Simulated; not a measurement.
# EuZn5, a composed functional: a self-consistent calculation at fixed positions

Program: an electronic-structure code (development build), plane waves with its own PAW datasets. The cell is a slab in vacuum. It was generated, and needn't be a real material.

## Input

Lengths are in Å, energies in eV and positions fractional. Keys for the starting density, mixing and convergence are left out.

```yaml
crystal:
  lattice:
    - [5.365018, 0.0, 0.0]
    - [2.660986, 4.708217, 0.0]
    - [0.0, 0.0, 19.2297848]
  atoms:
    - { symbol: Eu, position: [0.020696, 0.995776, 0.55797737] }
    - { symbol: Zn, position: [0.479914, 0.509168, 0.44880272] }
    - { symbol: Zn, position: [0.500205, 0.986804, 0.4481878] }
    - { symbol: Zn, position: [0.988138, 0.509152, 0.44202263] }
    - { symbol: Zn, position: [0.318952, 0.350245, 0.55432058] }
    - { symbol: Zn, position: [0.662341, 0.661492, 0.55404859] }
kpoints:
  mp_grid: { grid: [4, 4, 1], shift: [0.5, 0.5, 0.0] }
magnetization:
  spin_polarized: false
scf:
  occupations: { method: fermi_dirac }
  lower_state_search: "off"
hamiltonian:
  pseudopotentials: { kind: paw }
  xc: { exchange: { b88: 0.26, slater: 0.74 }, correlation: pbe }
efield:
  axis: 3
  dipole_correction: true
  amplitude: 0.262
basis:
  ecutwfc: 420
```

## Result

- Free energy: -24777.0278 eV per cell, -4129.5046 eV per atom (its zero depends on the PAW datasets)
- Energy extrapolated to zero smearing: -24776.5448 eV per cell
- Valence electrons: 77
- k-points at the start of the run: 8
- Spin: not polarised

Electrons near each atom are the smooth valence density's integral over a sphere (radii in Å: Eu 1.40, Zn 1.40). The spheres may overlap, only waves up to 11 Å⁻¹ are summed, and the values aren't ionic charges.

| Atom | Electrons |
|---|---|
| Eu 1 | 14.70 |
| Zn 2 | 11.24 |
| Zn 3 | 11.20 |
| Zn 4 | 11.17 |
| Zn 5 | 11.24 |
| Zn 6 | 11.26 |

Long-wave Fourier components of the smooth valence density, as its integral over the cell times exp(-iG·r), in electrons:

| h k l | d, Å | Re | Im |
|---|---|---|---|
| 0 0 1 | 19.230 | -71.6 | 2.01 |
| 0 0 2 | 9.615 | 56.7 | -3.41 |
| 0 0 3 | 6.410 | -35.7 | 3.85 |
| 0 0 4 | 4.807 | 12.7 | -3.31 |
| 0 1 0 | 4.708 | -8.68 | 2.79 |
| 1 0 0 | 4.671 | -6.98 | -2.77 |
| 1 1 0 | 4.652 | -6.86 | -1.85 |
| 0 1 1 | 4.573 | 8.58 | 1.56 |
| 0 1 -1 | 4.573 | 7.76 | -6.79 |
| 1 0 1 | 4.539 | 7.50 | 6.56 |
| 1 0 -1 | 4.539 | 6.17 | -1.40 |
| 1 1 1 | 4.522 | 6.86 | 6.52 |
| 1 1 -1 | 4.522 | 6.03 | -3.09 |
| 0 1 2 | 4.229 | -7.49 | -5.40 |

This state isn't known to be the ground state.
